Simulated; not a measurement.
# Gd3Al7Ag2, r2SCAN +U: a self-consistent calculation at fixed positions

Program: an electronic-structure code (development build), plane waves with its own PAW datasets. The cell matches entry 1509774 of the Crystallography Open Database, at 0.980 times its volume per atom.

## Input

Lengths are in Å, energies in eV and positions fractional. Keys for the starting density, mixing and convergence are left out.

```yaml
crystal:
  lattice:
    - [2.764238, 4.7878, 0.0]
    - [-2.764238, 4.7878, 0.0]
    - [0.0, -3.191864, 8.733459]
  atoms:
    - { symbol: Gd, position: [0.0, 0.0, 0.0] }
    - { symbol: Gd, position: [0.1419, 0.1419, 0.4257] }
    - { symbol: Gd, position: [0.8581, 0.8581, 0.5743] }
    - { symbol: Al, position: [0.5859, 0.0798, 0.2516] }
    - { symbol: Al, position: [0.5859, 0.5859, 0.2516] }
    - { symbol: Al, position: [0.0798, 0.5859, 0.2516] }
    - { symbol: Al, position: [0.4141, 0.9202, 0.7484] }
    - { symbol: Al, position: [0.9202, 0.4141, 0.7484] }
    - { symbol: Al, position: [0.4141, 0.4141, 0.7484] }
    - { symbol: Al, position: [0.5, 0.5, 0.5] }
    - { symbol: Ag, position: [0.3357, 0.3357, 0.0071] }
    - { symbol: Ag, position: [0.6643, 0.6643, 0.9929] }
kpoints:
  mp_grid: { grid: [4, 4, 2], shift: [0.0, 0.0, 0.0] }
magnetization:
  spin_polarized: false
scf:
  occupations: { method: fermi_dirac }
hamiltonian:
  pseudopotentials: { kind: paw }
  xc: r2scan
  hubbard:
    projectors: all-electron-ortho-atomic
    sites: [{ species: Ag, l: d, u_eff: 3.78 }]
basis:
  ecutwfc: 500
```

## Result

- Free energy: -47010.2025 eV per cell, -3917.5169 eV per atom (its zero depends on the PAW datasets)
- Energy extrapolated to zero smearing: -47009.9610 eV per cell
- Valence electrons: 113
- k-points at the start of the run: 20 (the crystal's symmetry wasn't imposed)
- Spin: not polarised

Electrons near each atom are the smooth valence density's integral over a sphere (radii in Å: Gd 1.40, Al 1.40, Ag 1.40). The spheres may overlap, only waves up to 11 Å⁻¹ are summed, and the values aren't ionic charges.

| Atom | Electrons |
|---|---|
| Gd 1 | 15.79 |
| Gd 2 | 15.93 |
| Gd 3 | 15.93 |
| Al 4 | 2.20 |
| Al 5 | 2.20 |
| Al 6 | 2.20 |
| Al 7 | 2.20 |
| Al 8 | 2.20 |
| Al 9 | 2.20 |
| Al 10 | 2.23 |
| Ag 11 | 18.32 |
| Ag 12 | 18.32 |

Eigenvalues of the Hubbard occupation matrices (for one spin):

- Ag 11 4d: 0.97 0.97 0.98 0.98 0.98
- Ag 12 4d: 0.97 0.97 0.98 0.98 0.98

Long-wave Fourier components of the smooth valence density, as its integral over the cell times exp(-iG·r), in electrons:

| h k l | d, Å | Re | Im |
|---|---|---|---|
| 0 0 1 | 8.733 | 20.2 | 0.00 |
| 0 1 0 | 4.710 | 11.0 | 0.00 |
| 1 0 0 | 4.710 | 11.0 | 0.00 |
| 1 1 -1 | 4.710 | 11.0 | 0.00 |
| 1 1 0 | 4.497 | -7.07 | 0.00 |
| 0 1 -1 | 4.497 | -7.08 | 0.00 |
| 1 0 -1 | 4.497 | -7.08 | 0.00 |
| 0 0 2 | 4.367 | 53.3 | 0.00 |
| 0 1 1 | 3.865 | -24.2 | 0.00 |
| 1 0 1 | 3.865 | -24.2 | 0.00 |
| 1 1 -2 | 3.865 | -24.2 | 0.00 |
| 1 1 1 | 3.535 | -5.68 | 0.00 |
| 0 1 -2 | 3.535 | -5.69 | 0.00 |
| 1 0 -2 | 3.535 | -5.69 | 0.00 |

This state isn't known to be the ground state.
